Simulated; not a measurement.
# Ag3Ti, a composed functional: a self-consistent calculation at fixed positions

Program: an electronic-structure code (development build), plane waves with its own PAW datasets. The cell is a known structure type with other elements put in, at an estimated volume. It was generated, and needn't be a real material.

## Input

Lengths are in Å, energies in eV and positions fractional. Keys for the starting density, mixing and convergence are left out.

```yaml
crystal:
  lattice:
    - [4.237719, 0.0, 0.0]
    - [0.0, 4.237719, 0.0]
    - [0.0, 0.0, 4.237719]
  atoms:
    - { symbol: Ag, position: [0.0, 0.5, 0.5] }
    - { symbol: Ag, position: [0.5, 0.0, 0.5] }
    - { symbol: Ag, position: [0.5, 0.5, 0.0] }
    - { symbol: Ti, position: [0.0, 0.0, 0.0] }
kpoints:
  mp_grid: { grid: [3, 3, 3], shift: [0, 0, 0] }
magnetization:
  spin_polarized: false
scf:
  occupations: { method: fermi_dirac, width: 0.0127 }
hamiltonian:
  pseudopotentials: { kind: paw }
  xc: { preset: r2scan0, exx: 0.269 }
basis:
  ecutwfc: 500
```

## Result

The hybrid ran on the mesh above. Its free energy and density were then corrected to a 4×4×4 mesh, by adding the change that an r2SCAN run showed between the two meshes.

- Free energy: -25310.8347 eV per cell, -6327.7087 eV per atom (its zero depends on the PAW datasets)
- Valence electrons: 69
- k-points at the start of the run: 4
- Spin: not polarised

Electrons near each atom are the smooth valence density's integral over a sphere (radii in Å: Ag 1.40, Ti 1.40). The spheres may overlap, only waves up to 11 Å⁻¹ are summed, and the values aren't ionic charges.

| Atom | Electrons |
|---|---|
| Ag 1 | 18.11 |
| Ag 2 | 18.11 |
| Ag 3 | 18.11 |
| Ti 4 | 10.38 |

Long-wave Fourier components of the smooth valence density, as its integral over the cell times exp(-iG·r), in electrons:

| h k l | d, Å | Re | Im |
|---|---|---|---|
| 0 0 1 | 4.238 | -6.41 | 0.00 |
| 0 1 0 | 4.238 | -6.41 | 0.00 |
| 1 0 0 | 4.238 | -6.41 | 0.00 |
| 0 1 1 | 2.997 | -5.59 | 0.00 |
| 0 1 -1 | 2.997 | -5.59 | 0.00 |
| 1 0 1 | 2.997 | -5.59 | 0.00 |
| 1 0 -1 | 2.997 | -5.59 | 0.00 |
| 1 1 0 | 2.997 | -5.59 | 0.00 |
| 1 -1 0 | 2.997 | -5.59 | 0.00 |
| 1 1 1 | 2.447 | 37.6 | 0.00 |
| 1 1 -1 | 2.447 | 37.6 | 0.00 |
| 1 -1 1 | 2.447 | 37.6 | 0.00 |
| 1 -1 -1 | 2.447 | 37.6 | 0.00 |
| 0 0 2 | 2.119 | 32.4 | 0.00 |

This state isn't known to be the ground state.
